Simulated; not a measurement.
# CPNHBr, r2SCAN: a self-consistent calculation at fixed positions

Program: an electronic-structure code (development build), plane waves with its own PAW datasets. The system is an isolated atom, molecule or cluster in a periodic box.

## Input

Lengths are in Å, energies in eV and positions fractional. Keys for the starting density, mixing and convergence are left out.

```yaml
crystal:
  lattice:
    - [9.741958, 0.0, 0.0]
    - [0.0, 11.294023, 0.0]
    - [0.0, 0.0, 12.232115]
  atoms:
    - { symbol: C, position: [0.471863582, 0.565379799, 0.583519467] }
    - { symbol: P, position: [0.433550363, 0.46435286, 0.474618026] }
    - { symbol: "N", position: [0.506131262, 0.626029672, 0.654709807] }
    - { symbol: H, position: [0.523862935, 0.373970328, 0.500035377] }
    - { symbol: Br, position: [0.566449637, 0.550363481, 0.345290193] }
kpoints:
  mp_grid: { grid: [1, 1, 1], shift: [0.0, 0.0, 0.0] }
magnetization:
  spin_polarized: false
scf:
  occupations: { method: fermi_dirac, width: 0.0225 }
  lower_state_search: "off"
hamiltonian:
  pseudopotentials: { kind: paw }
  xc: r2scan
basis:
  ecutwfc: 500
```

## Result

- Free energy: -4203.1280 eV per cell, -840.6256 eV per atom (its zero depends on the PAW datasets)
- Energy extrapolated to zero smearing: -4203.1280 eV per cell
- Valence electrons: 22
- k-points at the start of the run: 1
- Spin: not polarised

Electrons near each atom are the smooth valence density's integral over a sphere (radii in Å: C 1.06, P 1.39, N 1.02, H 0.66, Br 1.40). The spheres may overlap, only waves up to 11 Å⁻¹ are summed, and the values aren't ionic charges.

| Atom | Electrons |
|---|---|
| C 1 | 4.78 |
| P 2 | 4.99 |
| N 3 | 5.22 |
| H 4 | 0.77 |
| Br 5 | 6.09 |

Long-wave Fourier components of the smooth valence density, as its integral over the cell times exp(-iG·r), in electrons:

| h k l | d, Å | Re | Im |
|---|---|---|---|
| 0 0 1 | 12.232 | -15.3 | -0.16 |
| 0 1 0 | 11.294 | -18.3 | 5.52 |
| 1 0 0 | 9.742 | -19.4 | 0.50 |
| 0 1 1 | 8.298 | 10.7 | -1.67 |
| 0 1 -1 | 8.298 | 15.1 | -3.85 |
| 1 0 1 | 7.620 | 15.3 | 0.00 |
| 1 0 -1 | 7.620 | 11.6 | 1.10 |
| 1 1 0 | 7.377 | 15.2 | -5.51 |
| 1 -1 0 | 7.377 | 17.0 | 4.79 |
| 1 1 1 | 6.317 | -10.2 | 2.29 |
| 1 1 -1 | 6.317 | -11.2 | 1.83 |
| 1 -1 1 | 6.317 | -15.8 | -4.22 |
| 1 -1 -1 | 6.317 | -7.86 | -2.13 |
| 0 0 2 | 6.116 | 2.32 | -0.73 |

This state isn't known to be the ground state.
